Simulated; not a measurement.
# Se4CuZr, r2SCANh: a self-consistent calculation at fixed positions

Program: an electronic-structure code (development build), plane waves with its own PAW datasets. The cell is a known structure type with other elements put in, at an estimated volume. It was generated, and needn't be a real material.

## Input

Lengths are in Å, energies in eV and positions fractional. Keys for the starting density, mixing and convergence are left out.

```yaml
crystal:
  lattice:
    - [6.006159, 0.0, 0.0]
    - [0.0, 3.612557, 0.0]
    - [0.0, 0.0, 6.10462]
  atoms:
    - { symbol: Se, position: [0.25, 0.0, 0.33], spin: 0.0 }
    - { symbol: Se, position: [0.75, 0.0, 0.67], spin: 0.0 }
    - { symbol: Cu, position: [0.0, 0.0, 0.0], spin: 1.0 }
    - { symbol: Se, position: [0.25, 0.5, 0.83], spin: 0.0 }
    - { symbol: Se, position: [0.75, 0.5, 0.17], spin: 0.0 }
    - { symbol: Zr, position: [0.0, 0.5, 0.5], spin: 0.0 }
kpoints:
  mp_grid: { grid: [2, 3, 2], shift: [0, 0, 0] }
magnetization:
  spin_polarized: true
scf:
  occupations: { method: fermi_dirac, width: 0.0505 }
hamiltonian:
  pseudopotentials: { kind: paw }
  xc: r2scanh
basis:
  ecutwfc: 500
```

## Result

The hybrid ran on the mesh above. Its free energy and density were then corrected to a 3×5×3 mesh, by adding the change that an r2SCAN run showed between the two meshes.

- Free energy: -32739.5131 eV per cell, -5456.5855 eV per atom (its zero depends on the PAW datasets)
- Valence electrons: 95
- k-points at the start of the run: 8
- Spin: collinear
- Total spin moment of the cell: about 0.9 μB

Electrons near each atom are the smooth valence density's integral over a sphere (radii in Å: Se 1.40, Cu 1.40, Zr 1.40). The spheres may overlap, only waves up to 11 Å⁻¹ are summed, and the values aren't ionic charges. The spin moments are the program's own, from other spheres that don't overlap.

| Atom | Electrons | Spin moment, μB |
|---|---|---|
| Se 1 | 15.17 | 0.09 |
| Se 2 | 15.17 | 0.09 |
| Cu 3 | 18.57 | 0.32 |
| Se 4 | 15.04 | 0.24 |
| Se 5 | 15.04 | 0.24 |
| Zr 6 | 10.29 | 0.02 |

Long-wave Fourier components of the smooth valence density, as its integral over the cell times exp(-iG·r), in electrons:

| h k l | d, Å | Re | Im |
|---|---|---|---|
| 0 0 1 | 6.105 | 7.83 | 0.00 |
| 1 0 0 | 6.006 | 27.2 | 0.00 |
| 1 0 1 | 4.281 | 8.20 | 0.00 |
| 1 0 -1 | 4.281 | 8.29 | 0.00 |
| 0 1 0 | 3.613 | 8.51 | 0.00 |
| 0 1 1 | 3.109 | -0.63 | 0.00 |
| 0 1 -1 | 3.109 | -0.63 | 0.00 |
| 1 1 0 | 3.096 | 8.67 | 0.00 |
| 1 -1 0 | 3.096 | 8.67 | 0.00 |
| 0 0 2 | 3.052 | -2.96 | 0.00 |
| 2 0 0 | 3.003 | -23.1 | 0.00 |
| 1 1 1 | 2.761 | -16.9 | 0.00 |
| 1 1 -1 | 2.761 | 55.3 | 0.00 |
| 1 -1 1 | 2.761 | -16.9 | 0.00 |

This state isn't known to be the ground state.
